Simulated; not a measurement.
# Ag2La2Ge4, r2SCAN: a self-consistent calculation at fixed positions

Program: an electronic-structure code (development build), plane waves with its own PAW datasets. The cell is a known structure type with other elements put in, at an estimated volume, with no exact symmetry. It was generated, and needn't be a real material.

## Input

Lengths are in Å, energies in eV and positions fractional. Keys for the starting density, mixing and convergence are left out.

```yaml
crystal:
  lattice:
    - [4.1021566, 0.00472905, -0.00951634]
    - [0.00472905, 4.11138472, -0.01750621]
    - [-0.02354883, -0.04332165, 10.08387793]
  atoms:
    - { symbol: Ag, position: [0.734691, 0.229697, 0.007552] }
    - { symbol: Ag, position: [0.1916, 0.774339, 0.967804] }
    - { symbol: La, position: [0.279587, 0.194184, 0.760732] }
    - { symbol: La, position: [0.728753, 0.78672, 0.22055] }
    - { symbol: Ge, position: [0.28735, 0.185037, 0.322091] }
    - { symbol: Ge, position: [0.728168, 0.745039, 0.686956] }
    - { symbol: Ge, position: [0.76112, 0.229214, 0.502741] }
    - { symbol: Ge, position: [0.226681, 0.796724, 0.472795] }
kpoints:
  mp_grid: { grid: [5, 5, 2], shift: [0.0, 0.0, 0.5] }
magnetization:
  spin_polarized: false
scf:
  occupations: { method: methfessel_paxton, width: 0.0108 }
  lower_state_search: "off"
hamiltonian:
  pseudopotentials: { kind: paw }
  xc: r2scan
basis:
  ecutwfc: 500
```

## Result

- Free energy: -44947.6828 eV per cell, -5618.4603 eV per atom (its zero depends on the PAW datasets)
- Energy extrapolated to zero smearing: -44947.6828 eV per cell
- Valence electrons: 116
- k-points at the start of the run: 25
- Spin: not polarised

Electrons near each atom are the smooth valence density's integral over a sphere (radii in Å: Ag 1.40, La 1.40, Ge 1.40). The spheres may overlap, only waves up to 11 Å⁻¹ are summed, and the values aren't ionic charges.

| Atom | Electrons |
|---|---|
| Ag 1 | 18.19 |
| Ag 2 | 18.18 |
| La 3 | 8.38 |
| La 4 | 8.38 |
| Ge 5 | 13.28 |
| Ge 6 | 13.01 |
| Ge 7 | 12.92 |
| Ge 8 | 13.12 |

Long-wave Fourier components of the smooth valence density, as its integral over the cell times exp(-iG·r), in electrons:

| h k l | d, Å | Re | Im |
|---|---|---|---|
| 0 0 1 | 10.084 | 0.88 | 1.23 |
| 0 0 2 | 5.042 | 24.3 | 7.71 |
| 0 1 0 | 4.111 | 16.7 | 0.71 |
| 1 0 0 | 4.102 | 0.23 | 1.23 |
| 0 1 -1 | 3.818 | 8.29 | 4.70 |
| 1 0 -1 | 3.806 | 10.0 | 0.59 |
| 0 1 1 | 3.796 | -12.1 | -2.75 |
| 1 0 1 | 3.794 | -4.32 | 3.52 |
| 0 0 3 | 3.361 | 21.8 | -1.03 |
| 0 1 -2 | 3.200 | -3.66 | -7.93 |
| 1 0 -2 | 3.189 | -17.6 | -0.06 |
| 1 0 2 | 3.175 | 35.5 | 3.34 |
| 0 1 2 | 3.173 | 9.22 | 1.60 |
| 1 1 0 | 2.907 | 16.8 | 1.03 |

This state isn't known to be the ground state.
